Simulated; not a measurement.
# Ge2Ru2Yb, PBE: a self-consistent calculation at fixed positions

Program: an electronic-structure code (development build), plane waves with its own PAW datasets. The cell is strained, with displaced atoms. It was generated, and needn't be a real material.

## Input

Lengths are in Å, energies in eV and positions fractional. Keys for the starting density, mixing and convergence are left out.

```yaml
crystal:
  lattice:
    - [-0.038569, 4.245851, -0.004107]
    - [4.272264, -0.038569, -0.005745]
    - [2.12352, 2.108412, -4.884946]
  atoms:
    - { symbol: Ge, position: [0.380591, 0.36123, 0.263253] }
    - { symbol: Ge, position: [0.624001, 0.677899, 0.75137] }
    - { symbol: Ru, position: [0.720501, 0.260612, 0.471866] }
    - { symbol: Ru, position: [0.250288, 0.744787, 0.494799] }
    - { symbol: Yb, position: [0.027311, 0.987203, 0.981625] }
kpoints:
  mp_grid: { grid: [5, 5, 4], shift: [0.5, 0.5, 0.0] }
magnetization:
  spin_polarized: false
scf:
  occupations: { method: fermi_dirac }
  lower_state_search: "off"
hamiltonian:
  pseudopotentials: { kind: paw }
  xc: pbe
basis:
  ecutwfc: 420
```

## Result

- Free energy: -34144.0496 eV per cell, -6828.8099 eV per atom (its zero depends on the PAW datasets)
- Energy extrapolated to zero smearing: -34143.9490 eV per cell
- Valence electrons: 84
- k-points at the start of the run: 51
- Spin: not polarised

Electrons near each atom are the smooth valence density's integral over a sphere (radii in Å: Ge 1.40, Ru 1.40, Yb 1.40). The spheres may overlap, only waves up to 11 Å⁻¹ are summed, and the values aren't ionic charges.

| Atom | Electrons |
|---|---|
| Ge 1 | 13.76 |
| Ge 2 | 13.40 |
| Ru 3 | 15.46 |
| Ru 4 | 15.35 |
| Yb 5 | 21.99 |

Long-wave Fourier components of the smooth valence density, as its integral over the cell times exp(-iG·r), in electrons:

| h k l | d, Å | Re | Im |
|---|---|---|---|
| 0 0 1 | 4.880 | -6.81 | -0.36 |
| 0 1 1 | 3.917 | 0.06 | 6.65 |
| 0 1 0 | 3.909 | 5.59 | 3.00 |
| 1 0 1 | 3.896 | 7.94 | 0.57 |
| 1 0 0 | 3.890 | 0.36 | -3.18 |
| 1 -1 0 | 3.039 | 15.6 | -4.22 |
| 1 1 1 | 2.984 | 16.3 | -6.57 |
| 0 1 2 | 2.592 | 26.2 | 2.58 |
| 0 1 -1 | 2.585 | 32.0 | -1.92 |
| 1 0 2 | 2.585 | 24.6 | -1.73 |
| 1 -1 -1 | 2.580 | 33.7 | -4.73 |
| 1 0 -1 | 2.580 | 27.3 | -3.83 |
| 1 -1 1 | 2.579 | 25.8 | 1.11 |
| 1 1 2 | 2.550 | 31.9 | 6.12 |

This state isn't known to be the ground state.
